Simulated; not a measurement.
# RuNaO2, LDA with spin-orbit coupling: a self-consistent calculation at fixed positions

Program: an electronic-structure code (development build), plane waves with its own PAW datasets. The cell is strained, with displaced atoms. It was generated, and needn't be a real material.

## Input

Lengths are in Å, energies in eV and positions fractional. Keys for the starting density, mixing and convergence are left out.

```yaml
crystal:
  lattice:
    - [1.54893, 2.640533, -0.060772]
    - [-1.549701, 2.640979, -0.118691]
    - [0.105749, -1.949218, 5.73447]
  atoms:
    - { symbol: Ru, position: [0.449781, 0.540097, 0.508825], spin: 2, spin_axis: [0.08103, 0.05834, -0.995] }
    - { symbol: Na, position: [0.006001, 0.057108, 0.005678] }
    - { symbol: O, position: [0.394876, 0.259065, 0.741038] }
    - { symbol: O, position: [0.732042, 0.810081, 0.297584] }
kpoints:
  mp_grid: { grid: [7, 7, 3], shift: [0.5, 0.5, 0.0] }
magnetization:
  noncollinear: true
  spin_orbit: true
scf:
  occupations: { method: fermi_dirac }
hamiltonian:
  pseudopotentials: { kind: paw_fr }
  xc: lda
basis:
  ecutwfc: 420
```

## Result

- Free energy: -8335.4327 eV per cell, -2083.8582 eV per atom (its zero depends on the PAW datasets)
- Energy extrapolated to zero smearing: -8335.3814 eV per cell
- Valence electrons: 37
- k-points at the start of the run: 147
- Spin: spinor wavefunctions
- Total spin moment of the cell: about (0.1, -0.3, -0.1) μB

Electrons near each atom are the smooth valence density's integral over a sphere (radii in Å: Ru 1.40, Na 1.40, O 0.95). The spheres may overlap, only waves up to 11 Å⁻¹ are summed, and the values aren't ionic charges. The spin moments are the program's own, under a smooth weight round each atom that overlaps its neighbours', so an atom can show some of a neighbour's spin and they needn't add up to the total.

| Atom | Electrons | Spin moment (x, y, z), μB |
|---|---|---|
| Ru 1 | 15.22 | 0.09, -0.22, -0.03 |
| Na 2 | 8.60 | 0.00, 0.00, 0.00 |
| O 3 | 5.63 | 0.02, -0.05, -0.01 |
| O 4 | 5.59 | 0.01, -0.04, -0.01 |

Long-wave Fourier components of the smooth valence density, as the integral over the cell of the density times exp(-iG·r), in electrons:

| h k l | d, Å | Re | Im |
|---|---|---|---|
| 0 0 1 | 5.662 | -7.48 | 0.73 |
| 0 0 2 | 2.831 | 7.66 | 0.48 |
| 1 0 0 | 2.639 | -5.33 | -1.32 |
| 1 1 -1 | 2.632 | 1.19 | -5.15 |
| 0 1 0 | 2.610 | -0.97 | -0.43 |
| 0 1 -1 | 2.595 | 6.15 | -2.86 |
| 1 0 -1 | 2.550 | 7.89 | 4.61 |
| 1 1 0 | 2.471 | 7.63 | 2.31 |
| 1 1 -2 | 2.310 | 17.7 | -2.65 |
| 1 0 1 | 2.260 | 18.2 | -1.84 |
| 0 1 1 | 2.195 | 17.5 | -6.26 |
| 0 1 -2 | 2.169 | 0.00 | -0.58 |
| 1 0 -2 | 2.102 | 4.55 | -3.17 |
| 1 1 1 | 2.018 | -1.85 | -1.58 |

This state isn't known to be the ground state.
